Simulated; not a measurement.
# TiSe2, r2SCAN +U with spin-orbit coupling: a self-consistent calculation at fixed positions

Program: an electronic-structure code (development build), plane waves with its own PAW datasets. The cell is a known structure type with other elements put in, then strained and with its atoms displaced. It was generated, and needn't be a real material.

## Input

Lengths are in Å, energies in eV and positions fractional. Keys for the starting density, mixing and convergence are left out.

```yaml
crystal:
  lattice:
    - [-0.006807, 3.140566, 3.079487]
    - [3.082931, 0.009345, 3.063335]
    - [3.069819, 3.111302, 0.022457]
  atoms:
    - { symbol: Ti, position: [0.007733, 0.993443, 0.991647], spin: 1, spin_axis: [-0.00155, 0.71402, 0.70013] }
    - { symbol: Se, position: [0.282486, 0.214399, 0.250423] }
    - { symbol: Se, position: [0.763121, 0.764019, 0.745301] }
kpoints:
  mp_grid: { grid: [5, 5, 5], shift: [0.5, 0.5, 0.0] }
magnetization:
  noncollinear: true
  spin_orbit: true
scf:
  occupations: { method: cold, width: 0.0147 }
hamiltonian:
  pseudopotentials: { kind: paw_fr }
  xc: r2scan
  hubbard:
    projectors: all-electron-ortho-atomic
    sites: [{ species: Ti, l: d, u_eff: 2.45 }]
basis:
  ecutwfc: 500
```

## Result

- Free energy: -13453.5523 eV per cell, -4484.5174 eV per atom (its zero depends on the PAW datasets)
- Energy extrapolated to zero smearing: -13453.5523 eV per cell
- Valence electrons: 44
- k-points at the start of the run: 125
- Spin: spinor wavefunctions
- Total spin moment of the cell: about (0.0, 0.8, 0.7) μB

Electrons near each atom are the smooth valence density's integral over a sphere (radii in Å: Ti 1.40, Se 1.40). The spheres may overlap, only waves up to 11 Å⁻¹ are summed, and the values aren't ionic charges. The spin moments are the program's own, under a smooth weight round each atom that overlaps its neighbours', so an atom can show some of a neighbour's spin and they needn't add up to the total.

| Atom | Electrons | Spin moment (x, y, z), μB |
|---|---|---|
| Ti 1 | 10.84 | 0.00, 0.63, 0.62 |
| Se 2 | 15.19 | 0.00, -0.01, -0.01 |
| Se 3 | 15.19 | 0.00, -0.01, -0.01 |

Eigenvalues of the Hubbard occupation matrices (spin and orbital together):

- Ti 1 3d: 0.04 0.06 0.07 0.20 0.23 0.23 0.24 0.33 0.34 0.96

Long-wave Fourier components of the smooth valence density, as the integral over the cell of the density times exp(-iG·r), in electrons:

| h k l | d, Å | Re | Im |
|---|---|---|---|
| 1 0 0 | 3.584 | 6.76 | -0.18 |
| 1 1 1 | 3.574 | 6.30 | 0.50 |
| 0 1 0 | 3.559 | 11.9 | 0.58 |
| 0 0 1 | 3.539 | 7.76 | 0.43 |
| 1 0 1 | 3.121 | -14.7 | 2.94 |
| 0 1 1 | 3.080 | -14.5 | -1.08 |
| 1 1 0 | 3.060 | -14.7 | 1.62 |
| 1 -1 0 | 2.199 | 21.8 | -3.98 |
| 2 1 1 | 2.199 | 22.0 | -3.48 |
| 1 1 2 | 2.185 | 22.3 | -0.29 |
| 1 2 1 | 2.173 | 21.9 | 0.57 |
| 0 1 -1 | 2.171 | 21.8 | 0.84 |
| 1 0 -1 | 2.168 | 22.0 | -3.17 |
| 2 0 1 | 1.886 | 6.28 | -0.72 |

This state isn't known to be the ground state.
